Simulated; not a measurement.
# La3Bi2O10, a composed functional: a self-consistent calculation at fixed positions

Program: an electronic-structure code (development build), plane waves with its own PAW datasets. The cell is a known structure type with other elements put in, at an estimated volume. It was generated, and needn't be a real material.

## Input

Lengths are in Å, energies in eV and positions fractional. Keys for the starting density, mixing and convergence are left out.

```yaml
crystal:
  lattice:
    - [4.144127, 4.171366, 0.0]
    - [4.144127, -4.171366, 0.0]
    - [3.17181, 0.0, -6.572917]
  atoms:
    - { symbol: La, position: [0.5, 0.5, 0.0] }
    - { symbol: La, position: [0.24319, 0.75681, 0.5] }
    - { symbol: La, position: [0.75681, 0.24319, 0.5] }
    - { symbol: Bi, position: [0.13397, 0.13397, 0.82162] }
    - { symbol: Bi, position: [0.86603, 0.86603, 0.17838] }
    - { symbol: O, position: [0.86059, 0.86059, 0.8941] }
    - { symbol: O, position: [0.13941, 0.13941, 0.1059] }
    - { symbol: O, position: [0.37728, 0.90258, 0.78779] }
    - { symbol: O, position: [0.09742, 0.62272, 0.21221] }
    - { symbol: O, position: [0.62272, 0.09742, 0.21221] }
    - { symbol: O, position: [0.90258, 0.37728, 0.78779] }
    - { symbol: O, position: [0.40242, 0.40242, 0.71862] }
    - { symbol: O, position: [0.59758, 0.59758, 0.28138] }
    - { symbol: O, position: [0.17857, 0.17857, 0.52311] }
    - { symbol: O, position: [0.82143, 0.82143, 0.47689] }
kpoints:
  mp_grid: { grid: [3, 3, 3], shift: [0.0, 0.0, 0.5] }
magnetization:
  spin_polarized: false
scf:
  occupations: { method: fermi_dirac }
  lower_state_search: "off"
hamiltonian:
  pseudopotentials: { kind: paw }
  xc: { exchange: r2scan, correlation: pbe }
basis:
  ecutwfc: 500
```

## Result

- Free energy: -49301.9815 eV per cell, -3286.7988 eV per atom (its zero depends on the PAW datasets)
- Energy extrapolated to zero smearing: -49301.8549 eV per cell
- Valence electrons: 123
- k-points at the start of the run: 10
- Spin: not polarised

Electrons near each atom are the smooth valence density's integral over a sphere (radii in Å: La 1.40, Bi 1.40, O 0.95). The spheres may overlap, only waves up to 11 Å⁻¹ are summed, and the values aren't ionic charges.

| Atom | Electrons |
|---|---|
| La 1 | 7.98 |
| La 2 | 8.00 |
| La 3 | 8.00 |
| Bi 4 | 13.61 |
| Bi 5 | 13.61 |
| O 6 | 5.72 |
| O 7 | 5.72 |
| O 8 | 5.70 |
| O 9 | 5.70 |
| O 10 | 5.70 |
| O 11 | 5.70 |
| O 12 | 5.77 |
| O 13 | 5.77 |
| O 14 | 5.69 |
| O 15 | 5.69 |

Long-wave Fourier components of the smooth valence density, as its integral over the cell times exp(-iG·r), in electrons:

| h k l | d, Å | Re | Im |
|---|---|---|---|
| 0 0 1 | 6.573 | 3.30 | 0.00 |
| 0 1 0 | 5.563 | 12.7 | 0.00 |
| 1 0 0 | 5.563 | 12.7 | 0.00 |
| 0 1 1 | 5.147 | 20.8 | 0.00 |
| 1 0 1 | 5.147 | 20.8 | 0.00 |
| 1 -1 0 | 4.171 | 25.1 | 0.00 |
| 1 1 1 | 4.099 | 19.6 | 0.00 |
| 1 1 0 | 3.732 | 5.62 | 0.00 |
| 0 1 -1 | 3.697 | -13.8 | 0.00 |
| 1 0 -1 | 3.697 | -13.8 | 0.00 |
| 1 -1 1 | 3.522 | 14.1 | 0.00 |
| 1 -1 -1 | 3.522 | 14.1 | 0.00 |
| 0 1 2 | 3.343 | -0.60 | 0.00 |
| 1 0 2 | 3.343 | -0.60 | 0.00 |

This state isn't known to be the ground state.
